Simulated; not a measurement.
# Ge2Lu2W2, PBE +U: a self-consistent calculation at fixed positions

Program: an electronic-structure code (development build), plane waves with its own PAW datasets. The cell is a known structure type with other elements put in, at an estimated volume. It was generated, and needn't be a real material.

## Input

Lengths are in Å, energies in eV and positions fractional. Keys for the starting density, mixing and convergence are left out.

```yaml
crystal:
  lattice:
    - [4.332596, 0.0, 0.0]
    - [-2.166298, 3.752142, 0.0]
    - [0.0, 0.0, 7.040827]
  atoms:
    - { symbol: Ge, position: [0.3333, 0.6667, 0.2886] }
    - { symbol: Ge, position: [0.6666, 0.3333, 0.7886] }
    - { symbol: Lu, position: [0.0, 0.0, 0.9941] }
    - { symbol: Lu, position: [0.0, 0.0, 0.4941] }
    - { symbol: W, position: [0.3333, 0.6667, 0.7] }
    - { symbol: W, position: [0.6666, 0.3333, 0.2] }
kpoints:
  mp_grid: { grid: [5, 5, 3], shift: [0.0, 0.0, 0.5] }
magnetization:
  spin_polarized: false
scf:
  occupations: { method: fermi_dirac, width: 0.0581 }
  lower_state_search: "off"
hamiltonian:
  pseudopotentials: { kind: paw }
  xc: pbe
  hubbard:
    projectors: all-electron-ortho-atomic
    sites: [{ species: W, l: d, u_eff: 1.22 }]
basis:
  ecutwfc: 420
```

## Result

- Free energy: -58819.8664 eV per cell, -9803.3111 eV per atom (its zero depends on the PAW datasets)
- Energy extrapolated to zero smearing: -58819.8348 eV per cell
- Valence electrons: 106
- k-points at the start of the run: 24
- Spin: not polarised

Electrons near each atom are the smooth valence density's integral over a sphere (radii in Å: Ge 1.40, Lu 1.40, W 1.40). The spheres may overlap, only waves up to 11 Å⁻¹ are summed, and the values aren't ionic charges.

| Atom | Electrons |
|---|---|
| Ge 1 | 13.31 |
| Ge 2 | 13.31 |
| Lu 3 | 23.07 |
| Lu 4 | 23.07 |
| W 5 | 12.55 |
| W 6 | 12.55 |

Eigenvalues of the Hubbard occupation matrices (for one spin):

- W 5 5d: 0.40 0.52 0.52 0.60 0.60
- W 6 5d: 0.40 0.52 0.52 0.60 0.60

Long-wave Fourier components of the smooth valence density, as its integral over the cell times exp(-iG·r), in electrons:

| h k l | d, Å | Re | Im |
|---|---|---|---|
| 0 1 0 | 3.752 | 18.6 | 0.00 |
| 1 0 0 | 3.752 | 18.6 | -0.01 |
| 1 -1 0 | 3.752 | 18.6 | -0.01 |
| 0 0 2 | 3.520 | 4.70 | 2.38 |
| 0 1 1 | 3.311 | 3.74 | -8.68 |
| 0 1 -1 | 3.311 | -3.74 | -8.68 |
| 1 0 1 | 3.311 | -3.74 | 8.67 |
| 1 0 -1 | 3.311 | 3.73 | 8.67 |
| 1 -1 1 | 3.311 | 3.74 | -8.67 |
| 1 -1 -1 | 3.311 | -3.73 | -8.67 |
| 0 1 2 | 2.567 | 43.6 | 1.76 |
| 0 1 -2 | 2.567 | 43.6 | -1.76 |
| 1 0 2 | 2.567 | 43.6 | 1.76 |
| 1 0 -2 | 2.567 | 43.6 | -1.75 |

This state isn't known to be the ground state.
